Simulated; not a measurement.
# Te4ZrC2, a composed functional: a self-consistent calculation at fixed positions

Program: an electronic-structure code (development build), plane waves with its own PAW datasets. The cell is a known structure type with other elements put in, at an estimated volume, with no exact symmetry. It was generated, and needn't be a real material.

## Input

Lengths are in Å, energies in eV and positions fractional. Keys for the starting density, mixing and convergence are left out.

```yaml
crystal:
  lattice:
    - [0.09138037, 5.95131073, -0.0758773]
    - [5.9384884, 0.09138037, -0.09223493]
    - [3.10861075, 3.09840912, -6.0859372]
  atoms:
    - { symbol: Te, position: [0.403268, 0.381454, 0.735058] }
    - { symbol: Te, position: [0.605418, 0.113271, 0.25935] }
    - { symbol: Te, position: [0.882702, 0.878004, 0.773387] }
    - { symbol: Te, position: [0.138871, 0.642174, 0.230128] }
    - { symbol: Zr, position: [0.973963, 0.979172, 0.031764] }
    - { symbol: C, position: [0.771, 0.254909, 0.485201] }
    - { symbol: C, position: [0.512881, 0.535241, 0.982849] }
kpoints:
  mp_grid: { grid: [4, 4, 3], shift: [0.0, 0.5, 0.0] }
magnetization:
  spin_polarized: false
scf:
  occupations: { method: fermi_dirac, width: 0.0911 }
  lower_state_search: "off"
hamiltonian:
  pseudopotentials: { kind: paw }
  xc: { exchange: r2scan, correlation: pbe }
basis:
  ecutwfc: 500
```

## Result

- Free energy: -32665.7871 eV per cell, -4666.5410 eV per atom (its zero depends on the PAW datasets)
- Energy extrapolated to zero smearing: -32665.7755 eV per cell
- Valence electrons: 84
- k-points at the start of the run: 24
- Spin: not polarised

Electrons near each atom are the smooth valence density's integral over a sphere (radii in Å: Te 1.40, Zr 1.40, C 1.06). The spheres may overlap, only waves up to 11 Å⁻¹ are summed, and the values aren't ionic charges.

| Atom | Electrons |
|---|---|
| Te 1 | 13.99 |
| Te 2 | 14.14 |
| Te 3 | 14.14 |
| Te 4 | 14.23 |
| Zr 5 | 10.50 |
| C 6 | 3.09 |
| C 7 | 3.13 |

Long-wave Fourier components of the smooth valence density, as its integral over the cell times exp(-iG·r), in electrons:

| h k l | d, Å | Re | Im |
|---|---|---|---|
| 0 0 1 | 5.998 | 11.1 | -1.96 |
| 0 1 1 | 5.385 | 7.90 | 4.90 |
| 1 0 1 | 5.382 | 6.78 | -2.53 |
| 1 0 0 | 5.277 | 3.27 | 4.31 |
| 0 1 0 | 5.256 | 7.37 | 0.54 |
| 1 1 1 | 4.266 | 8.26 | 5.26 |
| 1 -1 0 | 4.139 | 7.73 | -1.86 |
| 1 1 2 | 3.544 | 9.46 | -42.8 |
| 1 -1 -1 | 3.413 | 10.4 | -40.0 |
| 1 1 0 | 3.413 | 14.3 | 41.8 |
| 1 -1 1 | 3.400 | 12.4 | 40.5 |
| 0 1 2 | 3.364 | 2.73 | 0.91 |
| 1 0 2 | 3.357 | 0.82 | 2.14 |
| 1 0 -1 | 3.281 | 8.82 | 0.14 |

This state isn't known to be the ground state.
